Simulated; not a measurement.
# Ba2Cu3Br2O4C, a composed functional: a self-consistent calculation at fixed positions

Program: an electronic-structure code (development build), plane waves with its own PAW datasets. The cell is a crystal's, with a point defect. It was generated, and needn't be a real material.

## Input

Lengths are in Å, energies in eV and positions fractional. Keys for the starting density, mixing and convergence are left out.

```yaml
crystal:
  lattice:
    - [0.026502, 5.58771, -0.001363]
    - [5.564792, 0.026502, -0.005489]
    - [2.80286, 2.808897, -7.349812]
  atoms:
    - { symbol: Ba, position: [0.365788, 0.359433, 0.268037] }
    - { symbol: Ba, position: [0.628011, 0.61169, 0.755604] }
    - { symbol: Cu, position: [0.490189, 0.987179, 0.016935] }
    - { symbol: Cu, position: [0.01288, 0.491192, 0.009935] }
    - { symbol: Cu, position: [0.996108, 0.98456, 0.003583] }
    - { symbol: Br, position: [0.764156, 0.237617, 0.496526] }
    - { symbol: Br, position: [0.253258, 0.753348, 0.498777] }
    - { symbol: O, position: [0.249378, 0.268974, 0.007672] }
    - { symbol: O, position: [0.258808, 0.751466, 0.003396] }
    - { symbol: O, position: [0.74993, 0.752402, 0.018458] }
    - { symbol: O, position: [0.750369, 0.256062, 0.992007] }
    - { symbol: C, position: [0.135105, 0.918608, 0.715959] }
kpoints:
  mp_grid: { grid: [4, 4, 3], shift: [0.0, 0.0, 0.5] }
magnetization:
  spin_polarized: false
scf:
  occupations: { method: fermi_dirac }
  lower_state_search: "off"
hamiltonian:
  pseudopotentials: { kind: paw }
  xc: { exchange: { pbe: 0.28, rpw86: 0.72 }, correlation: pbe }
total_charge: 1
basis:
  ecutwfc: 420
```

## Result

- Free energy: -40078.4315 eV per cell, -3339.8693 eV per atom (its zero depends on the PAW datasets)
- Energy extrapolated to zero smearing: -40078.2875 eV per cell
- Valence electrons: 118
- k-points at the start of the run: 26
- Spin: not polarised

Electrons near each atom are the smooth valence density's integral over a sphere (radii in Å: Ba 1.40, Cu 1.40, Br 1.40, O 0.95, C 1.06). The spheres may overlap, only waves up to 11 Å⁻¹ are summed, and the values aren't ionic charges.

| Atom | Electrons |
|---|---|
| Ba 1 | 7.35 |
| Ba 2 | 7.36 |
| Cu 3 | 18.89 |
| Cu 4 | 19.02 |
| Cu 5 | 18.93 |
| Br 6 | 6.05 |
| Br 7 | 6.05 |
| O 8 | 5.65 |
| O 9 | 5.63 |
| O 10 | 5.63 |
| O 11 | 5.61 |
| C 12 | 3.05 |

Long-wave Fourier components of the smooth valence density, as its integral over the cell times exp(-iG·r), in electrons:

| h k l | d, Å | Re | Im |
|---|---|---|---|
| 0 0 1 | 7.346 | 63.2 | -0.80 |
| 1 0 1 | 5.223 | 8.84 | 1.31 |
| 1 0 0 | 5.222 | 10.2 | -4.44 |
| 0 1 1 | 5.207 | 5.21 | 3.31 |
| 0 1 0 | 5.200 | 10.3 | 2.64 |
| 1 1 1 | 3.962 | -13.6 | 6.75 |
| 1 -1 0 | 3.924 | -13.4 | -0.65 |
| 1 0 2 | 3.684 | 19.7 | -0.96 |
| 1 0 -1 | 3.682 | 20.0 | -2.92 |
| 0 1 2 | 3.680 | 22.1 | -2.81 |
| 0 0 2 | 3.673 | 62.0 | -6.73 |
| 0 1 -1 | 3.673 | 21.2 | 1.67 |
| 1 1 2 | 3.490 | -10.4 | 6.41 |
| 1 1 0 | 3.485 | -6.12 | -0.91 |

This state isn't known to be the ground state.
